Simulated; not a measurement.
# Cu6Sb2Se8, r2SCAN: a self-consistent calculation at fixed positions

Program: an electronic-structure code (development build), plane waves with its own PAW datasets. The cell is a crystal's, with a point defect. It was generated, and needn't be a real material. It carries a charge of +2 e.

## Input

Lengths are in Å, energies in eV and positions fractional. Keys for the starting density, mixing and convergence are left out.

```yaml
crystal:
  lattice:
    - [7.94695, 0.002077, -0.008034]
    - [0.001797, 6.881571, 0.000609]
    - [-0.006661, 0.000584, 6.592127]
  atoms:
    - { symbol: Cu, position: [0.999217, 0.183712, 0.496636] }
    - { symbol: Cu, position: [0.490598, 0.828732, 0.995997] }
    - { symbol: Cu, position: [0.24406, 0.324923, 0.988049] }
    - { symbol: Cu, position: [0.235273, 0.675327, 0.49615] }
    - { symbol: Cu, position: [0.740324, 0.327851, 0.983902] }
    - { symbol: Cu, position: [0.742378, 0.678189, 0.507034] }
    - { symbol: Sb, position: [0.996936, 0.834124, 0.99718] }
    - { symbol: Se, position: [0.490622, 0.18503, 0.489706] }
    - { symbol: Se, position: [0.00235, 0.823664, 0.399894] }
    - { symbol: Se, position: [0.493884, 0.182118, 0.863976] }
    - { symbol: Se, position: [0.007097, 0.173173, 0.878551] }
    - { symbol: Se, position: [0.513497, 0.80342, 0.372132] }
    - { symbol: Se, position: [0.250947, 0.326526, 0.364378] }
    - { symbol: Sb, position: [0.241361, 0.696895, 0.885221] }
    - { symbol: Se, position: [0.751586, 0.32834, 0.369896] }
    - { symbol: Se, position: [0.735457, 0.670525, 0.871092] }
kpoints:
  mp_grid: { grid: [3, 3, 3], shift: [0.5, 0.5, 0.0] }
magnetization:
  spin_polarized: false
scf:
  occupations: { method: fermi_dirac }
  lower_state_search: "off"
hamiltonian:
  pseudopotentials: { kind: paw }
  xc: r2scan
total_charge: 2
basis:
  ecutwfc: 500
```

## Result

- Free energy: -96626.3709 eV per cell, -6039.1482 eV per atom (its zero depends on the PAW datasets)
- Energy extrapolated to zero smearing: -96626.2183 eV per cell
- Valence electrons: 270
- k-points at the start of the run: 14
- Spin: not polarised

Electrons near each atom are the smooth valence density's integral over a sphere (radii in Å: Cu 1.40, Sb 1.40, Se 1.40). The spheres may overlap, only waves up to 11 Å⁻¹ are summed, and the values aren't ionic charges.

| Atom | Electrons |
|---|---|
| Cu 1 | 18.39 |
| Cu 2 | 18.56 |
| Cu 3 | 18.55 |
| Cu 4 | 18.53 |
| Cu 5 | 18.41 |
| Cu 6 | 18.60 |
| Sb 7 | 13.33 |
| Se 8 | 14.91 |
| Se 9 | 15.11 |
| Se 10 | 14.99 |
| Se 11 | 15.13 |
| Se 12 | 14.98 |
| Se 13 | 15.03 |
| Sb 14 | 13.47 |
| Se 15 | 14.94 |
| Se 16 | 15.08 |

Long-wave Fourier components of the smooth valence density, as the integral over the cell of the density times exp(-iG·r), in electrons:

| h k l | d, Å | Re | Im |
|---|---|---|---|
| 1 0 0 | 7.947 | -1.40 | -0.47 |
| 0 1 0 | 6.882 | -5.09 | -2.11 |
| 0 0 1 | 6.592 | -2.93 | 2.53 |
| 1 1 0 | 5.204 | -0.82 | -11.4 |
| 1 -1 0 | 5.201 | 4.91 | 4.11 |
| 1 0 -1 | 5.079 | -8.67 | -2.20 |
| 1 0 1 | 5.069 | -13.3 | -1.05 |
| 0 1 1 | 4.761 | 3.41 | -8.17 |
| 0 1 -1 | 4.760 | 1.64 | -12.5 |
| 1 1 -1 | 4.087 | -4.34 | -4.53 |
| 1 -1 -1 | 4.086 | -10.1 | -0.46 |
| 1 1 1 | 4.082 | -1.52 | -7.33 |
| 1 -1 1 | 4.080 | 0.22 | 2.95 |
| 2 0 0 | 3.974 | -7.19 | -9.46 |

This state isn't known to be the ground state.
